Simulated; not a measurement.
# Al4Br12, a composed functional: a self-consistent calculation at fixed positions

Program: an electronic-structure code (development build), plane waves with its own PAW datasets. The cell matches entry 1535698 of the Crystallography Open Database, at 0.978 times its volume per atom.

## Input

Lengths are in Å, energies in eV and positions fractional. Keys for the starting density, mixing and convergence are left out.

```yaml
crystal:
  lattice:
    - [7.44850145, 0.0, 0.0]
    - [0.0, 7.02162478, 0.0]
    - [-1.13503527, 0.0, 10.13502493]
  atoms:
    - { symbol: Al, position: [0.197, 0.908, 0.551] }
    - { symbol: Al, position: [0.803, 0.408, 0.949] }
    - { symbol: Al, position: [0.803, 0.092, 0.449] }
    - { symbol: Al, position: [0.197, 0.592, 0.051] }
    - { symbol: Br, position: [0.398, 0.0848, 0.6675] }
    - { symbol: Br, position: [0.602, 0.5848, 0.8325] }
    - { symbol: Br, position: [0.602, 0.9152, 0.3325] }
    - { symbol: Br, position: [0.398, 0.4152, 0.1675] }
    - { symbol: Br, position: [0.9194, 0.9327, 0.6452] }
    - { symbol: Br, position: [0.0806, 0.4327, 0.8548] }
    - { symbol: Br, position: [0.0806, 0.0673, 0.3548] }
    - { symbol: Br, position: [0.9194, 0.5673, 0.1452] }
    - { symbol: Br, position: [0.2508, 0.609, 0.511] }
    - { symbol: Br, position: [0.7492, 0.109, 0.989] }
    - { symbol: Br, position: [0.7492, 0.391, 0.489] }
    - { symbol: Br, position: [0.2508, 0.891, 0.011] }
kpoints:
  mp_grid: { grid: [3, 3, 2], shift: [0.0, 0.5, 0.0] }
magnetization:
  spin_polarized: false
scf:
  occupations: { method: fermi_dirac }
  lower_state_search: "off"
hamiltonian:
  pseudopotentials: { kind: paw }
  xc: { exchange: { rpbe: 0.36, pbe: 0.64 }, correlation: pbe }
basis:
  ecutwfc: 420
```

## Result

- Free energy: -35596.7407 eV per cell, -2224.7963 eV per atom (its zero depends on the PAW datasets)
- Energy extrapolated to zero smearing: -35596.7407 eV per cell
- Valence electrons: 96
- k-points at the start of the run: 8
- Spin: not polarised

Electrons near each atom are the smooth valence density's integral over a sphere (radii in Å: Al 1.40, Br 1.40). The spheres may overlap, only waves up to 11 Å⁻¹ are summed, and the values aren't ionic charges.

| Atom | Electrons |
|---|---|
| Al 1 | 2.64 |
| Al 2 | 2.64 |
| Al 3 | 2.64 |
| Al 4 | 2.64 |
| Br 5 | 6.17 |
| Br 6 | 6.17 |
| Br 7 | 6.17 |
| Br 8 | 6.17 |
| Br 9 | 6.19 |
| Br 10 | 6.19 |
| Br 11 | 6.19 |
| Br 12 | 6.19 |
| Br 13 | 6.17 |
| Br 14 | 6.17 |
| Br 15 | 6.17 |
| Br 16 | 6.17 |

Long-wave Fourier components of the smooth valence density, as its integral over the cell times exp(-iG·r), in electrons:

| h k l | d, Å | Re | Im |
|---|---|---|---|
| 1 0 0 | 7.402 | 4.17 | 0.00 |
| 0 1 1 | 5.772 | -10.1 | 0.00 |
| 0 1 -1 | 5.772 | -10.1 | 0.00 |
| 1 1 0 | 5.094 | 5.94 | 0.00 |
| 1 -1 0 | 5.094 | -5.94 | 0.00 |
| 0 0 2 | 5.067 | 9.96 | 0.00 |
| 1 1 -1 | 4.698 | -6.64 | 0.00 |
| 1 -1 -1 | 4.698 | -6.64 | 0.00 |
| 1 1 1 | 4.418 | -1.61 | 0.00 |
| 1 -1 1 | 4.418 | -1.61 | 0.00 |
| 1 0 -2 | 4.417 | 11.4 | 0.00 |
| 0 1 2 | 4.109 | 2.14 | 0.00 |
| 0 1 -2 | 4.109 | -2.14 | 0.00 |
| 1 0 2 | 3.980 | -1.40 | 0.00 |

This state isn't known to be the ground state.
